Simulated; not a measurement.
# Ca2IAg, r2SCAN: a self-consistent calculation at fixed positions

Program: an electronic-structure code (development build), plane waves with its own PAW datasets. The cell is a known structure type with other elements put in, then strained and with its atoms displaced. It was generated, and needn't be a real material.

## Input

Lengths are in Å, energies in eV and positions fractional. Keys for the starting density, mixing and convergence are left out.

```yaml
crystal:
  lattice:
    - [4.452244, 0.085669, 0.001617]
    - [-2.151931, 3.817886, 0.160004]
    - [-2.198616, 1.562747, 7.455235]
  atoms:
    - { symbol: Ca, position: [0.243906, 0.77806, 0.691483] }
    - { symbol: Ca, position: [0.760594, 0.259502, 0.323525] }
    - { symbol: I, position: [0.99415, 0.999389, 0.987392] }
    - { symbol: Ag, position: [0.513174, 0.512933, 0.512717] }
kpoints:
  mp_grid: { grid: [5, 5, 3], shift: [0.5, 0.0, 0.0] }
magnetization:
  spin_polarized: false
scf:
  occupations: { method: fermi_dirac }
  lower_state_search: "off"
hamiltonian:
  pseudopotentials: { kind: paw }
  xc: r2scan
basis:
  ecutwfc: 500
```

## Result

- Free energy: -18777.9836 eV per cell, -4694.4959 eV per atom (its zero depends on the PAW datasets)
- Energy extrapolated to zero smearing: -18777.9560 eV per cell
- Valence electrons: 56
- k-points at the start of the run: 38
- Spin: not polarised

Electrons near each atom are the smooth valence density's integral over a sphere (radii in Å: Ca 1.40, I 1.40, Ag 1.40). The spheres may overlap, only waves up to 11 Å⁻¹ are summed, and the values aren't ionic charges.

| Atom | Electrons |
|---|---|
| Ca 1 | 8.43 |
| Ca 2 | 8.40 |
| I 3 | 15.13 |
| Ag 4 | 18.22 |

Long-wave Fourier components of the smooth valence density, as its integral over the cell times exp(-iG·r), in electrons:

| h k l | d, Å | Re | Im |
|---|---|---|---|
| 0 0 1 | 7.383 | -9.47 | 2.99 |
| 1 0 0 | 3.886 | -1.68 | 1.63 |
| 1 -1 -1 | 3.762 | 1.42 | -1.07 |
| 0 1 0 | 3.738 | -1.67 | 1.16 |
| 0 1 1 | 3.734 | 14.2 | 0.67 |
| 0 0 2 | 3.691 | 17.4 | 0.41 |
| 1 0 -1 | 3.646 | 14.1 | -0.92 |
| 1 -1 0 | 3.539 | 13.2 | -0.96 |
| 1 0 1 | 3.263 | 34.5 | -1.56 |
| 1 -1 -2 | 3.192 | 32.1 | 2.46 |
| 0 1 -1 | 3.042 | 32.9 | -1.48 |
| 0 1 2 | 3.035 | 5.46 | 3.03 |
| 1 0 -2 | 2.876 | 5.00 | -1.51 |
| 1 -1 1 | 2.820 | 2.80 | 2.35 |

This state isn't known to be the ground state.
